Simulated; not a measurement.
# Li2Br2N2H6, PBE with spin-orbit coupling: a self-consistent calculation at fixed positions

Program: an electronic-structure code (development build), plane waves with its own PAW datasets. The cell is a known structure type with other elements put in, at an estimated volume. It was generated, and needn't be a real material.

## Input

Lengths are in Å, energies in eV and positions fractional. Keys for the starting density, mixing and convergence are left out.

```yaml
crystal:
  lattice:
    - [4.010388, 0.0, 0.0]
    - [0.0, 5.617087, 0.0]
    - [-0.849459, 0.0, 6.406492]
  atoms:
    - { symbol: Li, position: [0.66743, 0.25, 0.03322] }
    - { symbol: Li, position: [0.33257, 0.75, 0.96678] }
    - { symbol: Br, position: [0.0431, 0.25, 0.76817] }
    - { symbol: Br, position: [0.9569, 0.75, 0.23183] }
    - { symbol: "N", position: [0.4612, 0.25, 0.315] }
    - { symbol: "N", position: [0.5388, 0.75, 0.685] }
    - { symbol: H, position: [0.633923, 0.25, 0.436314] }
    - { symbol: H, position: [0.366077, 0.75, 0.563686] }
    - { symbol: H, position: [0.335108, 0.398626, 0.313801] }
    - { symbol: H, position: [0.664892, 0.898626, 0.686199] }
    - { symbol: H, position: [0.664892, 0.601374, 0.686199] }
    - { symbol: H, position: [0.335108, 0.101374, 0.313801] }
kpoints:
  mp_grid: { grid: [5, 3, 3], shift: [0.0, 0.5, 0.0] }
magnetization:
  noncollinear: true
  spin_orbit: true
scf:
  occupations: { method: fermi_dirac, width: 0.0913 }
hamiltonian:
  pseudopotentials: { kind: paw_fr }
  xc: pbe
basis:
  ecutwfc: 420
```

## Result

- Free energy: -6847.8960 eV per cell, -570.6580 eV per atom (its zero depends on the PAW datasets)
- Energy extrapolated to zero smearing: -6847.8960 eV per cell
- Valence electrons: 36
- k-points at the start of the run: 16
- Spin: spinor wavefunctions, with every site's spin moment under 0.01 μB

Electrons near each atom are the smooth valence density's integral over a sphere (radii in Å: Li 1.40, Br 1.40, N 1.02, H 0.66). The spheres may overlap, only waves up to 11 Å⁻¹ are summed, and the values aren't ionic charges.

| Atom | Electrons |
|---|---|
| Li 1 | 2.72 |
| Li 2 | 2.72 |
| Br 3 | 6.12 |
| Br 4 | 6.12 |
| N 5 | 5.62 |
| N 6 | 5.62 |
| H 7 | 1.04 |
| H 8 | 1.04 |
| H 9 | 1.04 |
| H 10 | 1.04 |
| H 11 | 1.04 |
| H 12 | 1.04 |

Long-wave Fourier components of the smooth valence density, as its integral over the cell times exp(-iG·r), in electrons:

| h k l | d, Å | Re | Im |
|---|---|---|---|
| 0 0 1 | 6.407 | -0.34 | 0.00 |
| 0 1 1 | 4.224 | -1.78 | 0.00 |
| 0 1 -1 | 4.224 | 1.78 | 0.00 |
| 1 0 0 | 3.976 | -4.14 | 0.00 |
| 1 0 -1 | 3.596 | 3.85 | 0.00 |
| 1 1 0 | 3.245 | -0.60 | 0.00 |
| 1 -1 0 | 3.245 | 0.60 | 0.00 |
| 0 0 2 | 3.203 | -8.86 | 0.00 |
| 1 0 1 | 3.195 | 2.27 | 0.00 |
| 1 1 -1 | 3.029 | -10.1 | 0.00 |
| 1 -1 -1 | 3.029 | 10.1 | 0.00 |
| 0 2 0 | 2.808 | -16.0 | 0.00 |
| 0 1 2 | 2.783 | 6.23 | 0.00 |
| 0 1 -2 | 2.783 | -6.23 | 0.00 |

This state isn't known to be the ground state.
